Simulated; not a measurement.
# Ga4Br4Te4, r2SCAN: a self-consistent calculation at fixed positions

Program: an electronic-structure code (development build), plane waves with its own PAW datasets. The cell is a known structure type with other elements put in, then strained and with its atoms displaced. It was generated, and needn't be a real material.

## Input

Lengths are in Å, energies in eV and positions fractional. Keys for the starting density, mixing and convergence are left out.

```yaml
crystal:
  lattice:
    - [5.962203, 0.011762, 0.012512]
    - [0.029076, 14.613962, -0.066056]
    - [0.008727, -0.01864, 4.143102]
  atoms:
    - { symbol: Ga, position: [0.010436, 0.308525, 0.00407] }
    - { symbol: Ga, position: [0.963728, 0.682031, 0.998179] }
    - { symbol: Ga, position: [0.516727, 0.189456, 0.502787] }
    - { symbol: Ga, position: [0.474322, 0.811874, 0.479174] }
    - { symbol: Br, position: [0.262879, 0.427243, 0.006142] }
    - { symbol: Br, position: [0.736967, 0.570972, 0.000309] }
    - { symbol: Br, position: [0.759205, 0.069659, 0.496065] }
    - { symbol: Br, position: [0.231126, 0.926835, 0.49215] }
    - { symbol: Te, position: [0.260151, 0.159082, 0.985639] }
    - { symbol: Te, position: [0.757826, 0.841441, 0.980103] }
    - { symbol: Te, position: [0.733417, 0.34317, 0.498984] }
    - { symbol: Te, position: [0.248854, 0.657797, 0.503019] }
kpoints:
  mp_grid: { grid: [3, 2, 4], shift: [0.0, 0.0, 0.0] }
magnetization:
  spin_polarized: false
scf:
  occupations: { method: cold, width: 0.0709 }
  lower_state_search: "off"
hamiltonian:
  pseudopotentials: { kind: paw }
  xc: r2scan
basis:
  ecutwfc: 500
```

## Result

- Free energy: -54319.3861 eV per cell, -4526.6155 eV per atom (its zero depends on the PAW datasets)
- Energy extrapolated to zero smearing: -54319.3861 eV per cell
- Valence electrons: 144
- k-points at the start of the run: 14
- Spin: not polarised

Electrons near each atom are the smooth valence density's integral over a sphere (radii in Å: Ga 1.40, Br 1.40, Te 1.40). The spheres may overlap, only waves up to 11 Å⁻¹ are summed, and the values aren't ionic charges.

| Atom | Electrons |
|---|---|
| Ga 1 | 12.07 |
| Ga 2 | 12.30 |
| Ga 3 | 12.21 |
| Ga 4 | 12.16 |
| Br 5 | 6.14 |
| Br 6 | 6.28 |
| Br 7 | 6.15 |
| Br 8 | 6.19 |
| Te 9 | 14.20 |
| Te 10 | 14.13 |
| Te 11 | 14.15 |
| Te 12 | 14.15 |

Long-wave Fourier components of the smooth valence density, as its integral over the cell times exp(-iG·r), in electrons:

| h k l | d, Å | Re | Im |
|---|---|---|---|
| 0 1 0 | 14.613 | -0.52 | -0.22 |
| 0 2 0 | 7.307 | -41.9 | -0.48 |
| 1 0 0 | 5.962 | -1.55 | 1.13 |
| 1 1 0 | 5.528 | -15.2 | 1.35 |
| 1 -1 0 | 5.513 | -14.4 | -3.19 |
| 0 3 0 | 4.871 | 0.23 | 1.97 |
| 1 2 0 | 4.628 | -24.7 | -0.74 |
| 1 -2 0 | 4.610 | 26.8 | 0.34 |
| 0 0 1 | 4.143 | -0.05 | 0.85 |
| 0 1 -1 | 3.995 | -6.19 | -1.08 |
| 0 1 1 | 3.977 | -5.24 | 0.40 |
| 1 3 0 | 3.780 | 36.3 | 4.20 |
| 1 -3 0 | 3.765 | 35.3 | 0.06 |
| 0 4 0 | 3.653 | -32.5 | 0.09 |

This state isn't known to be the ground state.
